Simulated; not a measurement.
# BaHo2NiO5, PBE: a self-consistent calculation at fixed positions

Program: an electronic-structure code (development build), plane waves with its own PAW datasets. The cell is a slab in vacuum. It was generated, and needn't be a real material.

## Input

Lengths are in Å, energies in eV and positions fractional. Keys for the starting density, mixing and convergence are left out.

```yaml
crystal:
  lattice:
    - [3.651724, 0.0, 0.0]
    - [1.681021, 6.289358, 0.0]
    - [0.0, 0.0, 16.596415]
  atoms:
    - { symbol: Ba, position: [0.864231, 0.234502, 0.164813] }
    - { symbol: Ho, position: [0.118226, 0.70381, 0.075854] }
    - { symbol: Ho, position: [0.581741, 0.748666, 0.257381] }
    - { symbol: Ni, position: [0.490194, 0.02713, 0.013467] }
    - { symbol: O, position: [0.181295, 0.571678, 0.204488] }
    - { symbol: O, position: [0.327326, 0.347566, 0.044415] }
    - { symbol: O, position: [0.552911, 0.871194, 0.131975] }
    - { symbol: O, position: [0.392804, 0.100144, 0.290585] }
    - { symbol: O, position: [0.975453, 0.018125, 0.016512] }
kpoints:
  mp_grid: { grid: [5, 3, 1], shift: [0.5, 0.5, 0.0] }
magnetization:
  spin_polarized: false
scf:
  occupations: { method: fermi_dirac }
  lower_state_search: "off"
hamiltonian:
  pseudopotentials: { kind: paw }
  xc: pbe
basis:
  ecutwfc: 420
```

## Result

- Free energy: -37264.9117 eV per cell, -4140.5457 eV per atom (its zero depends on the PAW datasets)
- Energy extrapolated to zero smearing: -37264.1899 eV per cell
- Valence electrons: 100
- k-points at the start of the run: 8
- Spin: not polarised

Electrons near each atom are the smooth valence density's integral over a sphere (radii in Å: Ba 1.40, Ho 1.40, Ni 1.38, O 0.95). The spheres may overlap, only waves up to 11 Å⁻¹ are summed, and the values aren't ionic charges.

| Atom | Electrons |
|---|---|
| Ba 1 | 7.39 |
| Ho 2 | 19.12 |
| Ho 3 | 19.04 |
| Ni 4 | 18.09 |
| O 5 | 5.64 |
| O 6 | 5.52 |
| O 7 | 5.66 |
| O 8 | 5.44 |
| O 9 | 5.70 |

Long-wave Fourier components of the smooth valence density, as its integral over the cell times exp(-iG·r), in electrons:

| h k l | d, Å | Re | Im |
|---|---|---|---|
| 0 0 1 | 16.596 | 55.8 | -57.9 |
| 0 0 2 | 8.298 | 4.88 | -34.8 |
| 0 1 0 | 6.289 | 17.6 | 23.4 |
| 0 1 1 | 5.881 | 34.6 | 5.74 |
| 0 1 -1 | 5.881 | -6.13 | 9.12 |
| 0 0 3 | 5.532 | 18.0 | -5.83 |
| 0 1 2 | 5.012 | 25.4 | -8.61 |
| 0 1 -2 | 5.012 | 4.51 | -13.9 |
| 0 1 3 | 4.154 | 18.2 | -4.27 |
| 0 1 -3 | 4.154 | 21.9 | -2.31 |
| 0 0 4 | 4.149 | 28.9 | -24.3 |
| 1 0 0 | 3.528 | -17.4 | -10.0 |
| 1 1 0 | 3.485 | -18.0 | 6.51 |
| 0 1 4 | 3.463 | 24.4 | -2.99 |

This state isn't known to be the ground state.
